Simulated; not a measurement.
# Nb4Si8Co4, PBE: a self-consistent calculation at fixed positions

Program: an electronic-structure code (development build), plane waves with its own PAW datasets. The cell is a known structure type with other elements put in, then strained and with its atoms displaced. It was generated, and needn't be a real material.

## Input

Lengths are in Å, energies in eV and positions fractional. Keys for the starting density, mixing and convergence are left out.

```yaml
crystal:
  lattice:
    - [6.975319, -0.064409, 0.192973]
    - [-0.033252, 3.582414, 0.045348]
    - [0.261726, 0.119135, 9.436752]
  atoms:
    - { symbol: Nb, position: [0.141886, 0.253269, 0.136437] }
    - { symbol: Nb, position: [0.368457, 0.743445, 0.629332] }
    - { symbol: Nb, position: [0.626885, 0.243493, 0.37259] }
    - { symbol: Nb, position: [0.865189, 0.760554, 0.865732] }
    - { symbol: Si, position: [0.1693, 0.243802, 0.809613] }
    - { symbol: Si, position: [0.323106, 0.740626, 0.310551] }
    - { symbol: Si, position: [0.671843, 0.246678, 0.693721] }
    - { symbol: Si, position: [0.826658, 0.755148, 0.18811] }
    - { symbol: Si, position: [0.242307, 0.258932, 0.404844] }
    - { symbol: Si, position: [0.252741, 0.747842, 0.903061] }
    - { symbol: Si, position: [0.746706, 0.240977, 0.102189] }
    - { symbol: Si, position: [0.762175, 0.746191, 0.590557] }
    - { symbol: Co, position: [0.991994, 0.250805, 0.621036] }
    - { symbol: Co, position: [0.508767, 0.72244, 0.116769] }
    - { symbol: Co, position: [0.496291, 0.257011, 0.880942] }
    - { symbol: Co, position: [0.00771, 0.760966, 0.381411] }
kpoints:
  mp_grid: { grid: [3, 5, 2], shift: [0.0, 0.0, 0.0] }
magnetization:
  spin_polarized: false
scf:
  occupations: { method: fermi_dirac }
  lower_state_search: "off"
hamiltonian:
  pseudopotentials: { kind: paw }
  xc: pbe
basis:
  ecutwfc: 420
```

## Result

- Free energy: -43799.6964 eV per cell, -2737.4810 eV per atom (its zero depends on the PAW datasets)
- Energy extrapolated to zero smearing: -43799.5285 eV per cell
- Valence electrons: 152
- k-points at the start of the run: 16
- Spin: not polarised

Electrons near each atom are the smooth valence density's integral over a sphere (radii in Å: Nb 1.40, Si 1.40, Co 1.39). The spheres may overlap, only waves up to 11 Å⁻¹ are summed, and the values aren't ionic charges.

| Atom | Electrons |
|---|---|
| Nb 1 | 11.20 |
| Nb 2 | 11.21 |
| Nb 3 | 11.23 |
| Nb 4 | 11.20 |
| Si 5 | 4.26 |
| Si 6 | 4.41 |
| Si 7 | 4.38 |
| Si 8 | 4.27 |
| Si 9 | 4.23 |
| Si 10 | 4.11 |
| Si 11 | 4.18 |
| Si 12 | 4.10 |
| Co 13 | 16.93 |
| Co 14 | 16.87 |
| Co 15 | 16.88 |
| Co 16 | 16.91 |

Long-wave Fourier components of the smooth valence density, as its integral over the cell times exp(-iG·r), in electrons:

| h k l | d, Å | Re | Im |
|---|---|---|---|
| 0 0 1 | 9.424 | -0.60 | 0.22 |
| 1 0 0 | 6.966 | -0.61 | -0.03 |
| 1 0 1 | 5.757 | -26.0 | 0.69 |
| 1 0 -1 | 5.458 | -23.7 | 0.02 |
| 0 0 2 | 4.712 | -2.62 | 0.12 |
| 1 0 2 | 4.008 | -12.8 | 0.38 |
| 1 0 -2 | 3.806 | 9.64 | 0.35 |
| 0 1 0 | 3.581 | -1.74 | -0.25 |
| 2 0 0 | 3.483 | 40.8 | -0.76 |
| 0 1 1 | 3.377 | 13.5 | 0.62 |
| 2 0 1 | 3.328 | -21.7 | 0.22 |
| 0 1 -1 | 3.319 | -18.1 | -0.61 |
| 1 -1 0 | 3.211 | 4.19 | 0.41 |
| 2 0 -1 | 3.209 | 19.6 | -1.23 |

This state isn't known to be the ground state.
